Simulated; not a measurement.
# Sn2Cd2Se8Li4, a composed functional: a self-consistent calculation at fixed positions

Program: an electronic-structure code (development build), plane waves with its own PAW datasets. The cell is a known structure type with other elements put in, then strained and with its atoms displaced. It was generated, and needn't be a real material.

## Input

Lengths are in Å, energies in eV and positions fractional. Keys for the starting density, mixing and convergence are left out.

```yaml
crystal:
  lattice:
    - [8.107691, -0.273204, -0.037536]
    - [-0.239306, 7.425072, 0.025737]
    - [-0.030614, 0.023965, 6.843026]
  atoms:
    - { symbol: Sn, position: [0.47885, 0.169815, 0.818573] }
    - { symbol: Sn, position: [0.022686, 0.825461, 0.328501] }
    - { symbol: Cd, position: [0.489931, 0.838696, 0.299958] }
    - { symbol: Cd, position: [0.015464, 0.176194, 0.801949] }
    - { symbol: Se, position: [0.485622, 0.1902, 0.172647] }
    - { symbol: Se, position: [0.012585, 0.836756, 0.661806] }
    - { symbol: Se, position: [0.519821, 0.853371, 0.699865] }
    - { symbol: Se, position: [0.043888, 0.184084, 0.234069] }
    - { symbol: Se, position: [0.240332, 0.326191, 0.677936] }
    - { symbol: Se, position: [0.221512, 0.655917, 0.163295] }
    - { symbol: Se, position: [0.723047, 0.363438, 0.700402] }
    - { symbol: Se, position: [0.763822, 0.691597, 0.182878] }
    - { symbol: Li, position: [0.297149, 0.360159, 0.32867] }
    - { symbol: Li, position: [0.259821, 0.694663, 0.797984] }
    - { symbol: Li, position: [0.736665, 0.357692, 0.298559] }
    - { symbol: Li, position: [0.767622, 0.678845, 0.811749] }
kpoints:
  mp_grid: { grid: [3, 3, 3], shift: [0.0, 0.0, 0.5] }
magnetization:
  spin_polarized: false
scf:
  occupations: { method: cold, width: 0.0184 }
  lower_state_search: "off"
hamiltonian:
  pseudopotentials: { kind: paw }
  xc: { exchange: { rpw86: 0.76, b88: 0.24 }, correlation: pbesol }
basis:
  ecutwfc: 420
```

## Result

- Free energy: -73624.6670 eV per cell, -4601.5417 eV per atom (its zero depends on the PAW datasets)
- Energy extrapolated to zero smearing: -73624.6670 eV per cell
- Valence electrons: 208
- k-points at the start of the run: 14
- Spin: not polarised

Electrons near each atom are the smooth valence density's integral over a sphere (radii in Å: Sn 1.40, Cd 1.40, Se 1.40, Li 1.40). The spheres may overlap, only waves up to 11 Å⁻¹ are summed, and the values aren't ionic charges.

| Atom | Electrons |
|---|---|
| Sn 1 | 12.41 |
| Sn 2 | 12.52 |
| Cd 3 | 18.68 |
| Cd 4 | 18.83 |
| Se 5 | 15.17 |
| Se 6 | 15.26 |
| Se 7 | 15.06 |
| Se 8 | 14.94 |
| Se 9 | 15.31 |
| Se 10 | 15.15 |
| Se 11 | 15.04 |
| Se 12 | 15.13 |
| Li 13 | 3.02 |
| Li 14 | 2.79 |
| Li 15 | 2.62 |
| Li 16 | 2.85 |

Long-wave Fourier components of the smooth valence density, as its integral over the cell times exp(-iG·r), in electrons:

| h k l | d, Å | Re | Im |
|---|---|---|---|
| 1 0 0 | 8.095 | 1.04 | -11.1 |
| 0 1 0 | 7.413 | 22.4 | -1.12 |
| 0 0 1 | 6.843 | -1.95 | 0.40 |
| 1 -1 0 | 5.655 | 6.29 | -0.89 |
| 1 1 0 | 5.296 | -11.6 | -8.24 |
| 1 0 -1 | 5.248 | -0.29 | -6.32 |
| 1 0 1 | 5.203 | -9.12 | 6.37 |
| 0 1 1 | 5.044 | 32.2 | -11.5 |
| 0 1 -1 | 5.012 | -40.0 | -13.1 |
| 1 -1 -1 | 4.383 | -3.87 | -6.52 |
| 1 -1 1 | 4.336 | -3.41 | 4.71 |
| 1 1 -1 | 4.190 | -8.07 | -3.11 |
| 1 1 1 | 4.186 | 1.04 | 8.88 |
| 2 0 0 | 4.047 | 40.9 | -17.3 |

This state isn't known to be the ground state.
